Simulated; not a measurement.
# Hg2Br2Se2, Hartree-Fock: a self-consistent calculation at fixed positions

Program: an electronic-structure code (development build), plane waves with its own PAW datasets. The cell is a known structure type with other elements put in, at an estimated volume. It was generated, and needn't be a real material.

## Input

Lengths are in Å, energies in eV and positions fractional. Keys for the starting density, mixing and convergence are left out.

```yaml
crystal:
  lattice:
    - [6.389907, 0.0, 0.0]
    - [0.0, 4.379599, 0.0]
    - [-0.207595, 0.0, 8.941408]
  atoms:
    - { symbol: Hg, position: [0.049, 0.25, 0.202] }
    - { symbol: Hg, position: [0.951, 0.75, 0.798] }
    - { symbol: Br, position: [0.737, 0.25, 0.027] }
    - { symbol: Br, position: [0.263, 0.75, 0.973] }
    - { symbol: Se, position: [0.351, 0.25, 0.364] }
    - { symbol: Se, position: [0.649, 0.75, 0.636] }
kpoints:
  mp_grid: { grid: [2, 3, 1], shift: [0, 0, 0] }
magnetization:
  spin_polarized: false
scf:
  occupations: { method: fermi_dirac, width: 0.0354 }
hamiltonian:
  pseudopotentials: { kind: paw }
  xc: hf
basis:
  ecutwfc: 420
```

## Result

The hybrid ran on the mesh above. Its free energy and density were then corrected to a 3×4×2 mesh, by adding the change that a PBE run showed between the two meshes.

- Free energy: -43708.8023 eV per cell, -7284.8004 eV per atom (its zero depends on the PAW datasets)
- Valence electrons: 86
- k-points at the start of the run: 4
- Spin: not polarised

Electrons near each atom are the smooth valence density's integral over a sphere (radii in Å: Hg 1.40, Br 1.40, Se 1.40). The spheres may overlap, only waves up to 11 Å⁻¹ are summed, and the values aren't ionic charges.

| Atom | Electrons |
|---|---|
| Hg 1 | 18.54 |
| Hg 2 | 18.54 |
| Br 3 | 6.13 |
| Br 4 | 6.13 |
| Se 5 | 14.75 |
| Se 6 | 14.75 |

Long-wave Fourier components of the smooth valence density, as its integral over the cell times exp(-iG·r), in electrons:

| h k l | d, Å | Re | Im |
|---|---|---|---|
| 0 0 1 | 8.941 | 3.76 | 0.00 |
| 1 0 0 | 6.388 | 15.4 | 0.00 |
| 1 0 -1 | 5.256 | 44.0 | 0.00 |
| 1 0 1 | 5.142 | -5.35 | 0.00 |
| 0 0 2 | 4.471 | -20.5 | 0.00 |
| 0 1 1 | 3.933 | -48.9 | 0.00 |
| 0 1 -1 | 3.933 | 48.9 | 0.00 |
| 1 0 -2 | 3.703 | -37.9 | 0.00 |
| 1 0 2 | 3.623 | -3.89 | 0.00 |
| 1 1 0 | 3.612 | -20.6 | 0.00 |
| 1 -1 0 | 3.612 | 20.6 | 0.00 |
| 1 1 -1 | 3.365 | 31.0 | 0.00 |
| 1 -1 -1 | 3.365 | -31.0 | 0.00 |
| 1 1 1 | 3.334 | 2.42 | 0.00 |

This state isn't known to be the ground state.
